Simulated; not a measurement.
# La4Sn10, a composed functional: a self-consistent calculation at fixed positions

Program: an electronic-structure code (development build), plane waves with its own PAW datasets. The cell is strained, with displaced atoms. It was generated, and needn't be a real material.

## Input

Lengths are in Å, energies in eV and positions fractional. Keys for the starting density, mixing and convergence are left out.

```yaml
crystal:
  lattice:
    - [4.527688, -0.024704, 0.013925]
    - [2.359539, -18.174605, -0.002533]
    - [-0.014127, -0.002487, -4.627095]
  atoms:
    - { symbol: La, position: [0.356398, 0.141272, 0.952121] }
    - { symbol: La, position: [0.572333, 0.867035, 0.010087] }
    - { symbol: La, position: [0.302918, 0.406849, 0.046095] }
    - { symbol: La, position: [0.747905, 0.589272, 0.969305] }
    - { symbol: Sn, position: [0.05803, 0.987424, 0.050597] }
    - { symbol: Sn, position: [0.453334, 0.99646, 0.524847] }
    - { symbol: Sn, position: [0.138823, 0.714747, 0.979902] }
    - { symbol: Sn, position: [0.827567, 0.281068, 0.94585] }
    - { symbol: Sn, position: [0.36567, 0.281821, 0.511379] }
    - { symbol: Sn, position: [0.645554, 0.733079, 0.54906] }
    - { symbol: Sn, position: [0.05765, 0.862622, 0.466925] }
    - { symbol: Sn, position: [0.826457, 0.150414, 0.502882] }
    - { symbol: Sn, position: [0.228408, 0.559083, 0.51133] }
    - { symbol: Sn, position: [0.780229, 0.435623, 0.50646] }
kpoints:
  mp_grid: { grid: [4, 1, 4], shift: [0.0, 0.0, 0.5] }
magnetization:
  spin_polarized: false
scf:
  occupations: { method: fermi_dirac, width: 0.0539 }
  lower_state_search: "off"
hamiltonian:
  pseudopotentials: { kind: paw }
  xc: { exchange: pbe, correlation: lda }
basis:
  ecutwfc: 420
```

## Result

- Free energy: -86074.7682 eV per cell, -6148.1977 eV per atom (its zero depends on the PAW datasets)
- Energy extrapolated to zero smearing: -86074.7391 eV per cell
- Valence electrons: 184
- k-points at the start of the run: 8
- Spin: not polarised

Electrons near each atom are the smooth valence density's integral over a sphere (radii in Å: La 1.40, Sn 1.40). The spheres may overlap, only waves up to 11 Å⁻¹ are summed, and the values aren't ionic charges.

| Atom | Electrons |
|---|---|
| La 1 | 8.33 |
| La 2 | 8.40 |
| La 3 | 8.33 |
| La 4 | 8.32 |
| Sn 5 | 12.40 |
| Sn 6 | 12.35 |
| Sn 7 | 12.30 |
| Sn 8 | 12.35 |
| Sn 9 | 12.37 |
| Sn 10 | 12.31 |
| Sn 11 | 12.36 |
| Sn 12 | 12.36 |
| Sn 13 | 12.36 |
| Sn 14 | 12.36 |

Long-wave Fourier components of the smooth valence density, as the integral over the cell of the density times exp(-iG·r), in electrons:

| h k l | d, Å | Re | Im |
|---|---|---|---|
| 0 1 0 | 18.162 | 5.07 | -0.19 |
| 0 2 0 | 9.081 | -5.13 | 5.80 |
| 0 3 0 | 6.054 | 5.45 | 6.09 |
| 0 0 1 | 4.627 | -16.9 | 7.49 |
| 0 4 0 | 4.540 | 12.2 | 5.84 |
| 1 1 0 | 4.499 | 7.33 | 1.41 |
| 1 0 0 | 4.487 | 3.99 | -1.51 |
| 0 1 1 | 4.485 | 4.60 | -1.71 |
| 0 1 -1 | 4.483 | 1.07 | 6.43 |
| 1 2 0 | 4.256 | 1.74 | -10.1 |
| 1 -1 0 | 4.226 | -5.88 | -10.3 |
| 0 2 1 | 4.125 | 1.08 | -10.8 |
| 0 2 -1 | 4.121 | -13.9 | 7.21 |
| 1 3 0 | 3.861 | 3.05 | -6.67 |

This state isn't known to be the ground state.
